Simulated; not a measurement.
# Cu4Ni4Se8, a composed functional: a self-consistent calculation at fixed positions

Program: an electronic-structure code (development build), plane waves with its own PAW datasets. The cell is a known structure type with other elements put in, then strained and with its atoms displaced. It was generated, and needn't be a real material.

## Input

Lengths are in Å, energies in eV and positions fractional. Keys for the starting density, mixing and convergence are left out.

```yaml
crystal:
  lattice:
    - [5.642111, 0.002127, -0.097203]
    - [0.002127, 5.41546, 0.072298]
    - [-0.194214, 0.144452, 11.040978]
  atoms:
    - { symbol: Cu, position: [0.00529, 0.996864, 0.9986] }
    - { symbol: Cu, position: [0.998667, 0.991769, 0.497373] }
    - { symbol: Cu, position: [0.996867, 0.99752, 0.248141] }
    - { symbol: Cu, position: [0.003944, 0.995546, 0.745586] }
    - { symbol: Ni, position: [0.99547, 0.497235, 0.996825] }
    - { symbol: Ni, position: [0.495066, 0.002866, 0.003394] }
    - { symbol: Ni, position: [0.001254, 0.507876, 0.499909] }
    - { symbol: Ni, position: [0.50256, 0.993832, 0.499326] }
    - { symbol: Se, position: [0.245066, 0.25493, 0.121883] }
    - { symbol: Se, position: [0.256182, 0.747846, 0.873922] }
    - { symbol: Se, position: [0.758053, 0.741145, 0.128371] }
    - { symbol: Se, position: [0.745958, 0.250364, 0.87417] }
    - { symbol: Se, position: [0.245778, 0.737437, 0.378122] }
    - { symbol: Se, position: [0.263292, 0.253855, 0.621268] }
    - { symbol: Se, position: [0.754928, 0.25608, 0.374033] }
    - { symbol: Se, position: [0.733554, 0.751664, 0.623455] }
kpoints:
  mp_grid: { grid: [3, 4, 2], shift: [0.0, 0.5, 0.0] }
magnetization:
  spin_polarized: false
scf:
  occupations: { method: fermi_dirac }
  lower_state_search: "off"
hamiltonian:
  pseudopotentials: { kind: paw }
  xc: { exchange: r2scan, correlation: pbe }
basis:
  ecutwfc: 500
```

## Result

- Free energy: -93724.4966 eV per cell, -5857.7810 eV per atom (its zero depends on the PAW datasets)
- Energy extrapolated to zero smearing: -93724.2407 eV per cell
- Valence electrons: 276
- k-points at the start of the run: 12
- Spin: not polarised

Electrons near each atom are the smooth valence density's integral over a sphere (radii in Å: Cu 1.40, Ni 1.38, Se 1.40). The spheres may overlap, only waves up to 11 Å⁻¹ are summed, and the values aren't ionic charges.

| Atom | Electrons |
|---|---|
| Cu 1 | 18.78 |
| Cu 2 | 18.78 |
| Cu 3 | 18.67 |
| Cu 4 | 18.58 |
| Ni 5 | 17.63 |
| Ni 6 | 17.51 |
| Ni 7 | 17.64 |
| Ni 8 | 17.62 |
| Se 9 | 15.12 |
| Se 10 | 15.08 |
| Se 11 | 15.09 |
| Se 12 | 15.08 |
| Se 13 | 15.12 |
| Se 14 | 15.07 |
| Se 15 | 15.10 |
| Se 16 | 15.13 |

Long-wave Fourier components of the smooth valence density, as its integral over the cell times exp(-iG·r), in electrons:

| h k l | d, Å | Re | Im |
|---|---|---|---|
| 0 0 1 | 11.033 | -0.96 | -0.35 |
| 1 0 0 | 5.639 | 68.0 | -0.46 |
| 0 0 2 | 5.516 | 66.3 | -0.34 |
| 0 1 0 | 5.414 | 65.8 | 2.80 |
| 1 0 -1 | 5.094 | -0.13 | 2.34 |
| 1 0 1 | 4.952 | 2.44 | -4.01 |
| 0 1 1 | 4.912 | -0.20 | -2.22 |
| 0 1 -1 | 4.810 | 0.26 | -3.84 |
| 1 0 -2 | 4.014 | 0.02 | -4.16 |
| 0 1 2 | 3.916 | -0.03 | -1.53 |
| 1 1 0 | 3.908 | 4.01 | 1.55 |
| 1 -1 0 | 3.903 | 3.82 | -2.01 |
| 1 0 2 | 3.877 | -0.16 | -0.28 |
| 0 1 -2 | 3.814 | -0.12 | 2.46 |

This state isn't known to be the ground state.
